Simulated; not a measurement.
# CH2F2, PBE: a self-consistent calculation at fixed positions

Program: an electronic-structure code (development build), plane waves with its own PAW datasets. The system is an isolated atom, molecule or cluster in a periodic box.

## Input

Lengths are in Å, energies in eV and positions fractional. Keys for the starting density, mixing and convergence are left out.

```yaml
crystal:
  lattice:
    - [10.474321, 0.0, 0.0]
    - [0.0, 10.63226, 0.0]
    - [0.0, 0.0, 9.950167]
  atoms:
    - { symbol: C, position: [0.50745247, 0.506233954, 0.496629396], spin: 0.3333 }
    - { symbol: H, position: [0.591476146, 0.482427898, 0.448455899] }
    - { symbol: F, position: [0.484912309, 0.410720581, 0.584997003], spin: 0.3333 }
    - { symbol: F, position: [0.408523854, 0.513064265, 0.415002997], spin: 0.3333 }
    - { symbol: H, position: [0.517606231, 0.589279419, 0.549173532] }
kpoints:
  mp_grid: { grid: [1, 1, 1], shift: [0.0, 0.0, 0.0] }
magnetization:
  spin_polarized: true
scf:
  occupations: { method: gaussian, width: 0.0267 }
hamiltonian:
  pseudopotentials: { kind: paw }
  xc: pbe
basis:
  ecutwfc: 420
total_charge: 1
```

## Result

- Free energy: -1888.1782 eV per cell, -377.6356 eV per atom (its zero depends on the PAW datasets)
- Energy extrapolated to zero smearing: -1888.1782 eV per cell
- Valence electrons: 19
- k-points at the start of the run: 1
- Spin: collinear
- Total spin moment of the cell: about 1.0 μB

Electrons near each atom are the smooth valence density's integral over a sphere (radii in Å: C 1.06, H 0.66, F 0.96). The spheres may overlap, only waves up to 11 Å⁻¹ are summed, and the values aren't ionic charges. The spin moments are the program's own, from other spheres that don't overlap.

| Atom | Electrons | Spin moment, μB |
|---|---|---|
| C 1 | 5.38 | 0.03 |
| H 2 | 0.86 | 0.08 |
| F 3 | 6.67 | 0.24 |
| F 4 | 6.73 | 0.20 |
| H 5 | 0.87 | 0.08 |

Long-wave Fourier components of the smooth valence density, as its integral over the cell times exp(-iG·r), in electrons:

| h k l | d, Å | Re | Im |
|---|---|---|---|
| 0 1 0 | 10.632 | -17.3 | -2.59 |
| 1 0 0 | 10.474 | -17.2 | -3.65 |
| 0 0 1 | 9.950 | -16.5 | -0.08 |
| 1 1 0 | 7.462 | 15.6 | 6.07 |
| 1 -1 0 | 7.462 | 15.7 | 0.89 |
| 0 1 1 | 7.265 | 17.0 | 2.73 |
| 0 1 -1 | 7.265 | 13.1 | 1.53 |
| 1 0 1 | 7.214 | 13.6 | 2.53 |
| 1 0 -1 | 7.214 | 16.4 | 3.48 |
| 1 1 1 | 5.970 | -14.0 | -5.37 |
| 1 1 -1 | 5.970 | -13.2 | -4.61 |
| 1 -1 1 | 5.970 | -10.4 | -0.45 |
| 1 -1 -1 | 5.970 | -17.0 | -1.01 |
| 0 2 0 | 5.316 | 13.1 | 3.93 |

This state isn't known to be the ground state.
